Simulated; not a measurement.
# O6W2, PBE: a self-consistent calculation at fixed positions

Program: an electronic-structure code (development build), plane waves with its own PAW datasets. The cell is strained, with displaced atoms. It was generated, and needn't be a real material.

## Input

Lengths are in Å, energies in eV and positions fractional. Keys for the starting density, mixing and convergence are left out.

```yaml
crystal:
  lattice:
    - [5.57293849, 0.01020195, 0.01773887]
    - [0.01020195, 5.61586076, 0.02966526]
    - [0.01195251, 0.01998855, 3.74491509]
  atoms:
    - { symbol: O, position: [0.24567477, 0.24506781, 0.46949926] }
    - { symbol: O, position: [0.74838548, 0.74837084, 0.52000279] }
    - { symbol: W, position: [0.2545172, 0.24880693, 0.9233106] }
    - { symbol: W, position: [0.75132768, 0.75140242, 0.07713675] }
    - { symbol: O, position: [0.00306608, 0.00056457, 0.0017509] }
    - { symbol: O, position: [0.50496752, 0.00115629, 0.99335038] }
    - { symbol: O, position: [0.49641602, 0.50421638, 0.99832451] }
    - { symbol: O, position: [0.99883225, 0.50344206, 0.99384153] }
kpoints:
  mp_grid: { grid: [3, 3, 5], shift: [0.0, 0.5, 0.5] }
magnetization:
  spin_polarized: false
scf:
  occupations: { method: cold, width: 0.0125 }
  lower_state_search: "off"
hamiltonian:
  pseudopotentials: { kind: paw }
  xc: pbe
basis:
  ecutwfc: 420
```

## Result

- Free energy: -24175.3302 eV per cell, -3021.9163 eV per atom (its zero depends on the PAW datasets)
- Energy extrapolated to zero smearing: -24175.3302 eV per cell
- Valence electrons: 64
- k-points at the start of the run: 23
- Spin: not polarised

Electrons near each atom are the smooth valence density's integral over a sphere (radii in Å: O 0.95, W 1.40). The spheres may overlap, only waves up to 11 Å⁻¹ are summed, and the values aren't ionic charges.

| Atom | Electrons |
|---|---|
| O 1 | 5.90 |
| O 2 | 5.95 |
| W 3 | 13.30 |
| W 4 | 13.47 |
| O 5 | 5.68 |
| O 6 | 5.70 |
| O 7 | 5.68 |
| O 8 | 5.67 |

Long-wave Fourier components of the smooth valence density, as its integral over the cell times exp(-iG·r), in electrons:

| h k l | d, Å | Re | Im |
|---|---|---|---|
| 0 1 0 | 5.616 | 0.29 | 0.21 |
| 1 0 0 | 5.573 | -0.11 | -0.02 |
| 1 1 0 | 3.963 | -28.1 | 0.08 |
| 1 -1 0 | 3.949 | 28.1 | -0.20 |
| 0 0 1 | 3.745 | 25.5 | 0.05 |
| 0 1 1 | 3.131 | 5.51 | 0.01 |
| 1 0 1 | 3.117 | 5.26 | -0.32 |
| 0 1 -1 | 3.100 | -5.43 | 0.24 |
| 1 0 -1 | 3.099 | -5.64 | 0.21 |
| 0 2 0 | 2.808 | -4.56 | -0.84 |
| 2 0 0 | 2.786 | -4.50 | 0.00 |
| 1 1 1 | 2.738 | -3.00 | 0.61 |
| 1 -1 -1 | 2.721 | 2.81 | 0.56 |
| 1 -1 1 | 2.713 | 2.99 | -0.71 |

This state isn't known to be the ground state.
